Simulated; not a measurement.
# Pd4O8Sm2K2, r2SCAN: a self-consistent calculation at fixed positions

Program: an electronic-structure code (development build), plane waves with its own PAW datasets. The system is an isolated atom, molecule or cluster in a periodic box.

## Input

Lengths are in Å, energies in eV and positions fractional. Keys for the starting density, mixing and convergence are left out.

```yaml
crystal:
  lattice:
    - [14.568405, 0.0, 0.0]
    - [0.0, 15.441999, 0.0]
    - [0.0, 0.0, 15.634296]
  atoms:
    - { symbol: Pd, position: [0.355106749, 0.676510352, 0.468428165] }
    - { symbol: O, position: [0.334963366, 0.519971193, 0.636562064] }
    - { symbol: O, position: [0.410086846, 0.683986388, 0.687873255] }
    - { symbol: Pd, position: [0.442258233, 0.497894858, 0.312126745] }
    - { symbol: O, position: [0.405443315, 0.579805834, 0.407503956] }
    - { symbol: Sm, position: [0.337728632, 0.480913343, 0.493001638] }
    - { symbol: K, position: [0.443351592, 0.363798488, 0.670260147] }
    - { symbol: O, position: [0.425790149, 0.338494487, 0.48226233] }
    - { symbol: Sm, position: [0.557754043, 0.601743013, 0.449178685] }
    - { symbol: Pd, position: [0.456249741, 0.578862397, 0.629867781] }
    - { symbol: K, position: [0.660381661, 0.481512634, 0.635960229] }
    - { symbol: O, position: [0.568920534, 0.653695467, 0.60974466] }
    - { symbol: O, position: [0.497691576, 0.491815807, 0.538188563] }
    - { symbol: Pd, position: [0.541325842, 0.404602278, 0.470491278] }
    - { symbol: O, position: [0.665036634, 0.467452637, 0.4537887] }
    - { symbol: O, position: [0.587118355, 0.316013612, 0.390786595] }
kpoints:
  mp_grid: { grid: [1, 1, 1], shift: [0.0, 0.0, 0.0] }
magnetization:
  spin_polarized: false
scf:
  occupations: { method: gaussian, width: 0.1276 }
  lower_state_search: standard
hamiltonian:
  pseudopotentials: { kind: paw }
  xc: r2scan
basis:
  ecutwfc: 500
```

## Result

- Free energy: -52067.1463 eV per cell, -3254.1966 eV per atom (its zero depends on the PAW datasets)
- Energy extrapolated to zero smearing: -52066.9704 eV per cell
- Valence electrons: 170
- k-points at the start of the run: 1
- Spin: not polarised

Electrons near each atom are the smooth valence density's integral over a sphere (radii in Å: Pd 1.40, O 0.95, Sm 1.40, K 1.40). The spheres may overlap, only waves up to 11 Å⁻¹ are summed, and the values aren't ionic charges.

| Atom | Electrons |
|---|---|
| Pd 1 | 17.27 |
| O 2 | 5.56 |
| O 3 | 5.35 |
| Pd 4 | 17.14 |
| O 5 | 5.75 |
| Sm 6 | 13.72 |
| K 7 | 7.80 |
| O 8 | 5.51 |
| Sm 9 | 13.64 |
| Pd 10 | 17.53 |
| K 11 | 7.81 |
| O 12 | 5.47 |
| O 13 | 5.81 |
| Pd 14 | 17.85 |
| O 15 | 5.48 |
| O 16 | 5.36 |

Long-wave Fourier components of the smooth valence density, as its integral over the cell times exp(-iG·r), in electrons:

| h k l | d, Å | Re | Im |
|---|---|---|---|
| 0 0 1 | 15.634 | -132 | 4.08 |
| 0 1 0 | 15.442 | -132 | 16.0 |
| 1 0 0 | 14.568 | -135 | -27.5 |
| 0 1 1 | 10.986 | 92.8 | -13.3 |
| 0 1 -1 | 10.986 | 109 | -10.6 |
| 1 0 1 | 10.658 | 104 | 17.8 |
| 1 0 -1 | 10.658 | 101 | 21.6 |
| 1 1 0 | 10.597 | 120 | 8.54 |
| 1 -1 0 | 10.597 | 88.1 | 29.6 |
| 1 1 1 | 8.772 | -82.6 | -9.14 |
| 1 1 -1 | 8.772 | -100 | -2.11 |
| 1 -1 1 | 8.772 | -72.3 | -18.8 |
| 1 -1 -1 | 8.772 | -58.4 | -21.3 |
| 0 0 2 | 7.817 | 53.7 | 0.01 |

This state isn't known to be the ground state.
